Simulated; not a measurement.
# K2LiAlF6, a composed functional: a self-consistent calculation at fixed positions

Program: an electronic-structure code (development build), plane waves with its own PAW datasets. The cell is strained, with displaced atoms. It was generated, and needn't be a real material.

## Input

Lengths are in Å, energies in eV and positions fractional. Keys for the starting density, mixing and convergence are left out.

```yaml
crystal:
  lattice:
    - [0.007241, 3.96875, 3.942068]
    - [4.048441, -0.055767, 4.005076]
    - [3.974595, 3.957912, 0.018078]
  atoms:
    - { symbol: K, position: [0.213727, 0.241205, 0.249488] }
    - { symbol: K, position: [0.778418, 0.737527, 0.740502] }
    - { symbol: Li, position: [0.516465, 0.490176, 0.499469] }
    - { symbol: Al, position: [0.990122, 0.987788, 0.035841] }
    - { symbol: F, position: [0.773005, 0.214784, 0.255672] }
    - { symbol: F, position: [0.204848, 0.819519, 0.218443] }
    - { symbol: F, position: [0.237138, 0.775623, 0.750571] }
    - { symbol: F, position: [0.731769, 0.205808, 0.773246] }
    - { symbol: F, position: [0.220112, 0.249223, 0.783886] }
    - { symbol: F, position: [0.784532, 0.760239, 0.235946] }
kpoints:
  mp_grid: { grid: [3, 2, 3], shift: [0, 0, 0] }
magnetization:
  spin_polarized: false
scf:
  occupations: { method: fermi_dirac }
hamiltonian:
  pseudopotentials: { kind: paw }
  xc: { exchange: pbe, correlation: pbe, exx: { coeff: 0.304 } }
basis:
  ecutwfc: 420
```

## Result

The hybrid ran on the mesh above. Its free energy and density were then corrected to a 4×4×4 mesh, by adding the change that a PBE run showed between the two meshes.

- Free energy: -8685.6073 eV per cell, -868.5607 eV per atom (its zero depends on the PAW datasets)
- Valence electrons: 66
- k-points at the start of the run: 10
- Spin: not polarised

Electrons near each atom are the smooth valence density's integral over a sphere (radii in Å: K 1.40, Li 1.40, Al 1.40, F 0.96). The spheres may overlap, only waves up to 11 Å⁻¹ are summed, and the values aren't ionic charges.

| Atom | Electrons |
|---|---|
| K 1 | 7.88 |
| K 2 | 7.86 |
| Li 3 | 2.96 |
| Al 4 | 4.88 |
| F 5 | 6.82 |
| F 6 | 6.89 |
| F 7 | 6.77 |
| F 8 | 6.76 |
| F 9 | 6.78 |
| F 10 | 6.83 |

Long-wave Fourier components of the smooth valence density, as its integral over the cell times exp(-iG·r), in electrons:

| h k l | d, Å | Re | Im |
|---|---|---|---|
| 0 1 0 | 4.679 | 6.31 | -0.41 |
| 1 1 1 | 4.593 | -2.57 | -0.57 |
| 1 0 0 | 4.581 | 6.83 | 0.46 |
| 0 0 1 | 4.565 | 2.51 | -0.22 |
| 0 1 1 | 4.007 | 2.82 | -3.18 |
| 1 0 1 | 3.991 | 3.69 | -5.40 |
| 1 1 0 | 3.964 | 3.00 | 0.89 |
| 1 -1 0 | 2.851 | 2.43 | -2.64 |
| 1 2 1 | 2.847 | 0.01 | 3.85 |
| 0 1 -1 | 2.828 | 2.30 | 1.79 |
| 1 1 2 | 2.804 | 0.60 | -1.98 |
| 2 1 1 | 2.797 | 1.17 | -1.96 |
| 1 0 -1 | 2.790 | 1.06 | 1.36 |
| 0 2 1 | 2.440 | -0.41 | -0.82 |

This state isn't known to be the ground state.
